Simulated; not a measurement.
# CrI2, a composed functional: a self-consistent calculation at fixed positions

Program: an electronic-structure code (development build), plane waves with its own PAW datasets. The cell is a known structure type with other elements put in, at an estimated volume. It was generated, and needn't be a real material.

## Input

Lengths are in Å, energies in eV and positions fractional. Keys for the starting density, mixing and convergence are left out.

```yaml
crystal:
  lattice:
    - [1.96885375, 3.4101544, 0.0]
    - [-1.96885375, 3.4101544, 0.0]
    - [0.0, 0.0, 6.61256481]
  atoms:
    - { symbol: Cr, position: [0.0, 0.0, 0.0] }
    - { symbol: I, position: [0.33333, 0.33334, 0.25] }
    - { symbol: I, position: [0.66667, 0.66666, 0.75] }
kpoints:
  mp_grid: { grid: [5, 5, 3], shift: [0.0, 0.0, 0.5] }
magnetization:
  spin_polarized: false
scf:
  occupations: { method: methfessel_paxton, width: 0.0577 }
  lower_state_search: "off"
hamiltonian:
  pseudopotentials: { kind: paw }
  xc: { exchange: { rpbe: 0.18, rpw86: 0.82 }, correlation: pbe }
basis:
  ecutwfc: 420
```

## Result

- Free energy: -18512.1555 eV per cell, -6170.7185 eV per atom (its zero depends on the PAW datasets)
- Energy extrapolated to zero smearing: -18512.1541 eV per cell
- Valence electrons: 48
- k-points at the start of the run: 12
- Spin: not polarised

Electrons near each atom are the smooth valence density's integral over a sphere (radii in Å: Cr 1.40, I 1.40). The spheres may overlap, only waves up to 11 Å⁻¹ are summed, and the values aren't ionic charges.

| Atom | Electrons |
|---|---|
| Cr 1 | 13.05 |
| I 2 | 15.12 |
| I 3 | 15.12 |

Long-wave Fourier components of the smooth valence density, as its integral over the cell times exp(-iG·r), in electrons:

| h k l | d, Å | Re | Im |
|---|---|---|---|
| 0 0 1 | 6.613 | 12.7 | 0.00 |
| 0 1 0 | 3.410 | -1.04 | 0.00 |
| 1 0 0 | 3.410 | -1.04 | 0.00 |
| 1 1 0 | 3.410 | -1.04 | 0.00 |
| 0 0 2 | 3.306 | -11.9 | 0.00 |
| 0 1 1 | 3.031 | -8.23 | 0.00 |
| 0 1 -1 | 3.031 | 27.1 | 0.00 |
| 1 0 1 | 3.031 | -8.23 | 0.00 |
| 1 0 -1 | 3.031 | 27.1 | 0.00 |
| 1 1 1 | 3.031 | 27.1 | 0.00 |
| 1 1 -1 | 3.031 | -8.23 | 0.00 |
| 0 1 2 | 2.374 | 15.8 | 0.00 |
| 0 1 -2 | 2.374 | 15.8 | 0.00 |
| 1 0 2 | 2.374 | 15.8 | 0.00 |

This state isn't known to be the ground state.
